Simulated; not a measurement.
# Pr2Rh4, PBE +U: a self-consistent calculation at fixed positions

Program: an electronic-structure code (development build), plane waves with its own PAW datasets. The cell is a known structure type with other elements put in, at an estimated volume. It was generated, and needn't be a real material.

## Input

Lengths are in Å, energies in eV and positions fractional. Keys for the starting density, mixing and convergence are left out.

```yaml
crystal:
  lattice:
    - [0.0, 3.74290184, 3.74290184]
    - [3.74290184, 0.0, 3.74290184]
    - [3.74290184, 3.74290184, 0.0]
  atoms:
    - { symbol: Pr, position: [0.0, 0.0, 0.0] }
    - { symbol: Pr, position: [0.25, 0.25, 0.25] }
    - { symbol: Rh, position: [0.625, 0.625, 0.625] }
    - { symbol: Rh, position: [0.125, 0.625, 0.625] }
    - { symbol: Rh, position: [0.625, 0.625, 0.125] }
    - { symbol: Rh, position: [0.625, 0.125, 0.625] }
kpoints:
  mp_grid: { grid: [4, 4, 4], shift: [0.0, 0.0, 0.0] }
magnetization:
  spin_polarized: true
scf:
  occupations: { method: gaussian, width: 0.0117 }
hamiltonian:
  pseudopotentials: { kind: paw }
  xc: pbe
  hubbard:
    projectors: all-electron-ortho-atomic
    sites: [{ species: Pr, l: f, u: 5.9, j: 0.83 }]
basis:
  ecutwfc: 420
```

## Result

- Free energy: -39483.5651 eV per cell, -6580.5942 eV per atom (its zero depends on the PAW datasets)
- Energy extrapolated to zero smearing: -39483.5649 eV per cell
- Valence electrons: 94
- k-points at the start of the run: 36 (the crystal's symmetry wasn't imposed)
- Spin: collinear
- Total spin moment of the cell: about 3.9 μB

Electrons near each atom are the smooth valence density's integral over a sphere (radii in Å: Pr 1.40, Rh 1.40). The spheres may overlap, only waves up to 11 Å⁻¹ are summed, and the values aren't ionic charges. The spin moments are the program's own, from other spheres that don't overlap.

| Atom | Electrons | Spin moment, μB |
|---|---|---|
| Pr 1 | 10.59 | 2.02 |
| Pr 2 | 10.59 | 2.02 |
| Rh 3 | 16.48 | -0.06 |
| Rh 4 | 16.48 | -0.06 |
| Rh 5 | 16.47 | -0.07 |
| Rh 6 | 16.47 | -0.07 |

Long-wave Fourier components of the smooth valence density, as its integral over the cell times exp(-iG·r), in electrons:

| h k l | d, Å | Re | Im |
|---|---|---|---|
| 0 0 1 | 4.322 | -10.7 | 10.7 |
| 0 1 0 | 4.322 | -10.7 | 10.7 |
| 1 0 0 | 4.322 | -10.7 | 10.7 |
| 1 1 1 | 4.322 | -10.7 | -10.7 |
| 0 1 -1 | 2.647 | 9.05 | -0.01 |
| 1 0 -1 | 2.647 | 9.04 | 0.00 |
| 1 1 2 | 2.647 | 9.04 | 0.00 |
| 1 2 1 | 2.647 | 9.04 | 0.00 |
| 1 -1 0 | 2.647 | 9.04 | 0.00 |
| 2 1 1 | 2.647 | 9.03 | 0.00 |
| 0 1 2 | 2.257 | 14.6 | 14.5 |
| 0 2 1 | 2.257 | 14.5 | 14.6 |
| 1 0 2 | 2.257 | 14.6 | 14.5 |
| 1 1 -1 | 2.257 | 14.6 | -14.5 |

This state isn't known to be the ground state. An open f shell has many self-consistent states, and a run often ends in a higher one.
